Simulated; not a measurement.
# Si4Zn4Ba2, r2SCAN: a self-consistent calculation at fixed positions

Program: an electronic-structure code (development build), plane waves with its own PAW datasets. The cell is a known structure type with other elements put in, at an estimated volume, with no exact symmetry. It was generated, and needn't be a real material.

## Input

Lengths are in Å, energies in eV and positions fractional. Keys for the starting density, mixing and convergence are left out.

```yaml
crystal:
  lattice:
    - [4.41925956, -0.02121694, 0.01729642]
    - [-0.02121694, 4.38666043, 0.00653121]
    - [0.04178296, 0.01577793, 10.66193608]
  atoms:
    - { symbol: Si, position: [0.99527, 0.475753, 0.869513] }
    - { symbol: Si, position: [0.491166, 0.989742, 0.148992] }
    - { symbol: Zn, position: [0.018349, 0.541381, 0.618729] }
    - { symbol: Zn, position: [0.517938, 0.994032, 0.367846] }
    - { symbol: Ba, position: [0.96589, 0.503183, 0.253484] }
    - { symbol: Ba, position: [0.476278, 0.995295, 0.750147] }
    - { symbol: Si, position: [0.996594, 0.982065, 0.484499] }
    - { symbol: Si, position: [0.518181, 0.539723, 0.506323] }
    - { symbol: Zn, position: [0.003298, 0.987495, 0.994371] }
    - { symbol: Zn, position: [0.525666, 0.481359, 0.98581] }
kpoints:
  mp_grid: { grid: [4, 4, 2], shift: [0.5, 0.5, 0.5] }
magnetization:
  spin_polarized: false
scf:
  occupations: { method: fermi_dirac }
  lower_state_search: "off"
hamiltonian:
  pseudopotentials: { kind: paw }
  xc: r2scan
basis:
  ecutwfc: 500
```

## Result

- Free energy: -27790.0462 eV per cell, -2779.0046 eV per atom (its zero depends on the PAW datasets)
- Energy extrapolated to zero smearing: -27790.0028 eV per cell
- Valence electrons: 84
- k-points at the start of the run: 16
- Spin: not polarised

Electrons near each atom are the smooth valence density's integral over a sphere (radii in Å: Si 1.40, Zn 1.40, Ba 1.40). The spheres may overlap, only waves up to 11 Å⁻¹ are summed, and the values aren't ionic charges.

| Atom | Electrons |
|---|---|
| Si 1 | 3.34 |
| Si 2 | 3.24 |
| Zn 3 | 11.46 |
| Zn 4 | 11.58 |
| Ba 5 | 7.46 |
| Ba 6 | 7.42 |
| Si 7 | 3.23 |
| Si 8 | 3.23 |
| Zn 9 | 11.25 |
| Zn 10 | 11.27 |

Long-wave Fourier components of the smooth valence density, as the integral over the cell of the density times exp(-iG·r), in electrons:

| h k l | d, Å | Re | Im |
|---|---|---|---|
| 0 0 1 | 10.662 | 4.03 | 0.24 |
| 0 0 2 | 5.331 | 11.4 | 3.30 |
| 1 0 0 | 4.419 | 0.08 | 1.99 |
| 0 1 0 | 4.386 | 0.42 | 3.45 |
| 1 0 1 | 4.094 | 2.89 | 6.75 |
| 1 0 -1 | 4.071 | -3.59 | -4.54 |
| 0 1 1 | 4.061 | -0.73 | -10.2 |
| 0 1 -1 | 4.052 | 1.40 | 3.60 |
| 0 0 3 | 3.554 | 25.4 | 5.31 |
| 1 0 2 | 3.415 | -0.34 | -14.3 |
| 0 1 2 | 3.392 | 0.79 | 14.1 |
| 1 0 -2 | 3.389 | 4.57 | 16.3 |
| 0 1 -2 | 3.382 | -4.09 | -13.9 |
| 1 -1 0 | 3.128 | -7.29 | -4.24 |

This state isn't known to be the ground state.
